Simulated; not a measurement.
# Th2Sb2, PBE: a self-consistent calculation at fixed positions

Program: an electronic-structure code (development build), plane waves with its own PAW datasets. The cell is strained, with displaced atoms. It was generated, and needn't be a real material.

## Input

Lengths are in Å, energies in eV and positions fractional. Keys for the starting density, mixing and convergence are left out.

```yaml
crystal:
  lattice:
    - [-3.197981, 6.358567, 2.989132]
    - [3.081232, -0.136099, 3.144582]
    - [3.029541, 3.137267, -0.084407]
  atoms:
    - { symbol: Th, position: [0.999421, 0.9728, 0.022126] }
    - { symbol: Th, position: [0.498307, 0.505119, 0.990916] }
    - { symbol: Sb, position: [0.253764, 0.781858, 0.491528] }
    - { symbol: Sb, position: [0.756139, 0.261331, 0.47486] }
kpoints:
  mp_grid: { grid: [3, 5, 5], shift: [0.0, 0.5, 0.0] }
magnetization:
  spin_polarized: false
scf:
  occupations: { method: fermi_dirac, width: 0.0626 }
  lower_state_search: "off"
hamiltonian:
  pseudopotentials: { kind: paw }
  xc: pbe
basis:
  ecutwfc: 420
```

## Result

- Free energy: -39439.6279 eV per cell, -9859.9070 eV per atom (its zero depends on the PAW datasets)
- Energy extrapolated to zero smearing: -39439.6077 eV per cell
- Valence electrons: 54
- k-points at the start of the run: 38
- Spin: not polarised

Electrons near each atom are the smooth valence density's integral over a sphere (radii in Å: Th 1.40, Sb 1.40). The spheres may overlap, only waves up to 11 Å⁻¹ are summed, and the values aren't ionic charges.

| Atom | Electrons |
|---|---|
| Th 1 | 8.55 |
| Th 2 | 8.53 |
| Sb 3 | 13.40 |
| Sb 4 | 13.40 |

Long-wave Fourier components of the smooth valence density, as its integral over the cell times exp(-iG·r), in electrons:

| h k l | d, Å | Re | Im |
|---|---|---|---|
| 1 0 0 | 7.218 | 0.20 | -0.07 |
| 0 1 0 | 3.853 | 1.29 | 1.01 |
| 1 0 1 | 3.845 | 0.93 | -1.12 |
| 1 -1 0 | 3.726 | -9.91 | -2.89 |
| 0 1 1 | 3.682 | -2.43 | 0.11 |
| 0 0 1 | 3.646 | -9.97 | -2.63 |
| 2 0 0 | 3.609 | -10.0 | 1.43 |
| 1 1 1 | 3.520 | -9.96 | 1.60 |
| 2 0 1 | 3.188 | 27.1 | 0.58 |
| 1 1 0 | 3.145 | 26.4 | -2.43 |
| 1 -1 -1 | 3.083 | 25.9 | -0.19 |
| 2 -1 0 | 2.948 | -1.44 | -0.91 |
| 1 0 -1 | 2.872 | -1.05 | 0.80 |
| 2 1 1 | 2.817 | 1.72 | -0.18 |

This state isn't known to be the ground state.
